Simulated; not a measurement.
# F6CdPd, PBE +U with spin-orbit coupling: a self-consistent calculation at fixed positions

Program: an electronic-structure code (development build), plane waves with its own PAW datasets. The cell matches entry 1537401 of the Crystallography Open Database, at 1.001 times its volume per atom.

## Input

Lengths are in Å, energies in eV and positions fractional. Keys for the starting density, mixing and convergence are left out.

```yaml
crystal:
  lattice:
    - [5.081761, 0.0, 0.0]
    - [-2.540881, 4.400935, 0.0]
    - [-2.540881, 1.466978, 4.798333]
  atoms:
    - { symbol: F, position: [0.25, 0.083, 0.751] }
    - { symbol: F, position: [0.917, 0.416, 0.751] }
    - { symbol: F, position: [0.584, 0.75, 0.751] }
    - { symbol: F, position: [0.75, 0.917, 0.249] }
    - { symbol: F, position: [0.083, 0.584, 0.249] }
    - { symbol: F, position: [0.416, 0.25, 0.249] }
    - { symbol: Cd, position: [0.5, 0.5, 0.5] }
    - { symbol: Pd, position: [0.0, 0.0, 0.0], spin: 1, spin_axis: [-0.45177, 0.26083, 0.85315] }
kpoints:
  mp_grid: { grid: [4, 4, 4], shift: [0.0, 0.0, 0.0] }
magnetization:
  noncollinear: true
  spin_orbit: true
scf:
  occupations: { method: fermi_dirac, width: 0.0521 }
hamiltonian:
  pseudopotentials: { kind: paw_fr }
  xc: pbe
  hubbard:
    projectors: all-electron-ortho-atomic
    sites: [{ species: Pd, l: d, u_eff: 2.63 }]
basis:
  ecutwfc: 420
```

## Result

- Free energy: -20075.9685 eV per cell, -2509.4961 eV per atom (its zero depends on the PAW datasets)
- Energy extrapolated to zero smearing: -20075.9685 eV per cell
- Valence electrons: 80
- k-points at the start of the run: 36
- Spin: spinor wavefunctions, with every site's spin moment under 0.01 μB

Electrons near each atom are the smooth valence density's integral over a sphere (radii in Å: F 0.96, Cd 1.40, Pd 1.40). The spheres may overlap, only waves up to 11 Å⁻¹ are summed, and the values aren't ionic charges.

| Atom | Electrons |
|---|---|
| F 1 | 6.64 |
| F 2 | 6.64 |
| F 3 | 6.64 |
| F 4 | 6.64 |
| F 5 | 6.64 |
| F 6 | 6.64 |
| Cd 7 | 19.04 |
| Pd 8 | 17.08 |

Eigenvalues of the Hubbard occupation matrices (spin and orbital together):

- Pd 8 4d: 0.53 0.53 0.53 0.53 0.99 0.99 0.99 0.99 0.99 0.99

Long-wave Fourier components of the smooth valence density, as its integral over the cell times exp(-iG·r), in electrons:

| h k l | d, Å | Re | Im |
|---|---|---|---|
| 0 0 1 | 4.798 | -1.78 | 0.00 |
| 0 1 0 | 4.209 | -2.03 | 0.00 |
| 1 -1 -1 | 4.209 | -2.03 | 0.00 |
| 1 0 0 | 4.209 | -2.03 | 0.00 |
| 0 1 1 | 3.755 | 28.1 | 0.00 |
| 1 -1 0 | 3.755 | 28.1 | 0.00 |
| 1 0 -1 | 3.755 | 28.1 | 0.00 |
| 0 1 -1 | 2.786 | 23.4 | 0.00 |
| 1 -1 -2 | 2.786 | 23.4 | 0.00 |
| 1 0 1 | 2.786 | 23.4 | 0.00 |
| 1 -2 -1 | 2.541 | 7.11 | 0.00 |
| 1 1 0 | 2.541 | 7.11 | 0.00 |
| 2 -1 -1 | 2.541 | 7.11 | 0.00 |
| 1 0 -2 | 2.409 | -2.11 | 0.00 |

This state isn't known to be the ground state.
